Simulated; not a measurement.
# Hg8I4O4, PBE: a self-consistent calculation at fixed positions

Program: an electronic-structure code (development build), plane waves with its own PAW datasets. The cell is strained, with displaced atoms. It was generated, and needn't be a real material.

## Input

Lengths are in Å, energies in eV and positions fractional. Keys for the starting density, mixing and convergence are left out.

```yaml
crystal:
  lattice:
    - [-0.006113, 7.018815, -0.02228]
    - [8.566289, -3.517115, 0.062581]
    - [1.273699, 0.019768, -6.422658]
  atoms:
    - { symbol: Hg, position: [0.8057, 0.833113, 0.747087] }
    - { symbol: Hg, position: [0.90211, 0.173335, 0.695879] }
    - { symbol: Hg, position: [0.270486, 0.144831, 0.244305] }
    - { symbol: Hg, position: [0.071234, 0.845046, 0.284621] }
    - { symbol: Hg, position: [0.316477, 0.489197, 0.797919] }
    - { symbol: Hg, position: [0.844921, 0.532403, 0.730918] }
    - { symbol: Hg, position: [0.687928, 0.503649, 0.200767] }
    - { symbol: Hg, position: [0.140465, 0.470515, 0.24263] }
    - { symbol: I, position: [0.423405, 0.226363, 0.674849] }
    - { symbol: I, position: [0.225728, 0.764232, 0.801831] }
    - { symbol: I, position: [0.558772, 0.788875, 0.322178] }
    - { symbol: I, position: [0.77217, 0.215145, 0.196571] }
    - { symbol: O, position: [0.66795, 0.588464, 0.841246] }
    - { symbol: O, position: [0.041684, 0.387764, 0.659665] }
    - { symbol: O, position: [0.313827, 0.378051, 0.159381] }
    - { symbol: O, position: [0.945215, 0.609963, 0.331695] }
kpoints:
  mp_grid: { grid: [3, 2, 3], shift: [0.0, 0.5, 0.0] }
magnetization:
  spin_polarized: false
scf:
  occupations: { method: fermi_dirac }
  lower_state_search: "off"
hamiltonian:
  pseudopotentials: { kind: paw }
  xc: pbe
basis:
  ecutwfc: 420
```

## Result

- Free energy: -142817.2561 eV per cell, -8926.0785 eV per atom (its zero depends on the PAW datasets)
- Energy extrapolated to zero smearing: -142817.2551 eV per cell
- Valence electrons: 252
- k-points at the start of the run: 9
- Spin: not polarised

Electrons near each atom are the smooth valence density's integral over a sphere (radii in Å: Hg 1.40, I 1.40, O 0.95). The spheres may overlap, only waves up to 11 Å⁻¹ are summed, and the values aren't ionic charges.

| Atom | Electrons |
|---|---|
| Hg 1 | 18.61 |
| Hg 2 | 18.88 |
| Hg 3 | 18.69 |
| Hg 4 | 18.74 |
| Hg 5 | 18.59 |
| Hg 6 | 19.24 |
| Hg 7 | 18.64 |
| Hg 8 | 18.84 |
| I 9 | 15.09 |
| I 10 | 15.11 |
| I 11 | 15.07 |
| I 12 | 15.10 |
| O 13 | 5.90 |
| O 14 | 5.74 |
| O 15 | 5.73 |
| O 16 | 5.67 |

Long-wave Fourier components of the smooth valence density, as the integral over the cell of the density times exp(-iG·r), in electrons:

| h k l | d, Å | Re | Im |
|---|---|---|---|
| 0 1 0 | 8.410 | -40.8 | -1.15 |
| 1 -1 0 | 6.484 | 12.8 | -9.23 |
| 1 0 0 | 6.471 | 24.6 | 1.44 |
| 0 0 1 | 6.430 | -3.50 | -0.92 |
| 0 1 1 | 5.648 | -21.4 | -6.65 |
| 1 0 1 | 4.751 | -22.3 | 0.67 |
| 1 -1 -1 | 4.726 | 18.8 | -4.51 |
| 0 1 -1 | 4.698 | -8.07 | 7.13 |
| 1 -1 1 | 4.420 | -14.5 | 4.19 |
| 1 0 -1 | 4.392 | 6.71 | -8.24 |
| 1 -2 0 | 4.387 | -4.43 | -7.30 |
| 1 1 0 | 4.374 | -9.16 | 4.94 |
| 0 2 0 | 4.205 | -9.85 | 0.67 |
| 1 1 1 | 3.901 | -4.03 | 7.67 |

This state isn't known to be the ground state.
